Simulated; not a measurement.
# GeK2Te6, a composed functional: a self-consistent calculation at fixed positions

Program: an electronic-structure code (development build), plane waves with its own PAW datasets. The cell is a known structure type with other elements put in, at an estimated volume. It was generated, and needn't be a real material.

## Input

Lengths are in Å, energies in eV and positions fractional. Keys for the starting density, mixing and convergence are left out.

```yaml
crystal:
  lattice:
    - [0.0, 5.264398, 5.264398]
    - [5.264398, 0.0, 5.264398]
    - [5.264398, 5.264398, 0.0]
  atoms:
    - { symbol: Ge, position: [0.0, 0.0, 0.0] }
    - { symbol: K, position: [0.25, 0.25, 0.25] }
    - { symbol: K, position: [0.75, 0.75, 0.75] }
    - { symbol: Te, position: [0.755, 0.245, 0.245] }
    - { symbol: Te, position: [0.245, 0.755, 0.245] }
    - { symbol: Te, position: [0.245, 0.755, 0.755] }
    - { symbol: Te, position: [0.755, 0.245, 0.755] }
    - { symbol: Te, position: [0.245, 0.245, 0.755] }
    - { symbol: Te, position: [0.755, 0.755, 0.245] }
kpoints:
  mp_grid: { grid: [2, 2, 2], shift: [0, 0, 0] }
magnetization:
  spin_polarized: false
scf:
  occupations: { method: fermi_dirac }
hamiltonian:
  pseudopotentials: { kind: paw }
  xc: { exchange: pbe, correlation: pbe, exx: { coeff: 0.319 } }
basis:
  ecutwfc: 420
```

## Result

The hybrid ran on the mesh above. Its free energy and density were then corrected to a 3×3×3 mesh, by adding the change that a PBE run showed between the two meshes.

- Free energy: -49280.9778 eV per cell, -5475.6642 eV per atom (its zero depends on the PAW datasets)
- Valence electrons: 128
- k-points at the start of the run: 3
- Spin: not polarised

Electrons near each atom are the smooth valence density's integral over a sphere (radii in Å: Ge 1.40, K 1.40, Te 1.40). The spheres may overlap, only waves up to 11 Å⁻¹ are summed, and the values aren't ionic charges.

| Atom | Electrons |
|---|---|
| Ge 1 | 13.34 |
| K 2 | 7.80 |
| K 3 | 7.80 |
| Te 4 | 14.01 |
| Te 5 | 14.01 |
| Te 6 | 14.01 |
| Te 7 | 14.01 |
| Te 8 | 14.01 |
| Te 9 | 14.01 |

Long-wave Fourier components of the smooth valence density, as its integral over the cell times exp(-iG·r), in electrons:

| h k l | d, Å | Re | Im |
|---|---|---|---|
| 1 1 1 | 6.079 | 15.1 | 0.00 |
| 0 0 1 | 6.079 | 15.1 | 0.00 |
| 0 1 0 | 6.079 | 15.1 | 0.00 |
| 1 0 0 | 6.079 | 15.1 | 0.00 |
| 0 1 1 | 5.264 | 24.0 | 0.00 |
| 1 0 1 | 5.264 | 24.0 | 0.00 |
| 1 1 0 | 5.264 | 24.0 | 0.00 |
| 1 1 2 | 3.723 | 0.44 | 0.00 |
| 1 2 1 | 3.723 | 0.44 | 0.00 |
| 1 -1 0 | 3.723 | 0.44 | 0.00 |
| 2 1 1 | 3.723 | 0.44 | 0.00 |
| 0 1 -1 | 3.723 | 0.44 | 0.00 |
| 1 0 -1 | 3.723 | 0.44 | 0.00 |
| 0 1 2 | 3.175 | 9.36 | 0.00 |

This state isn't known to be the ground state.
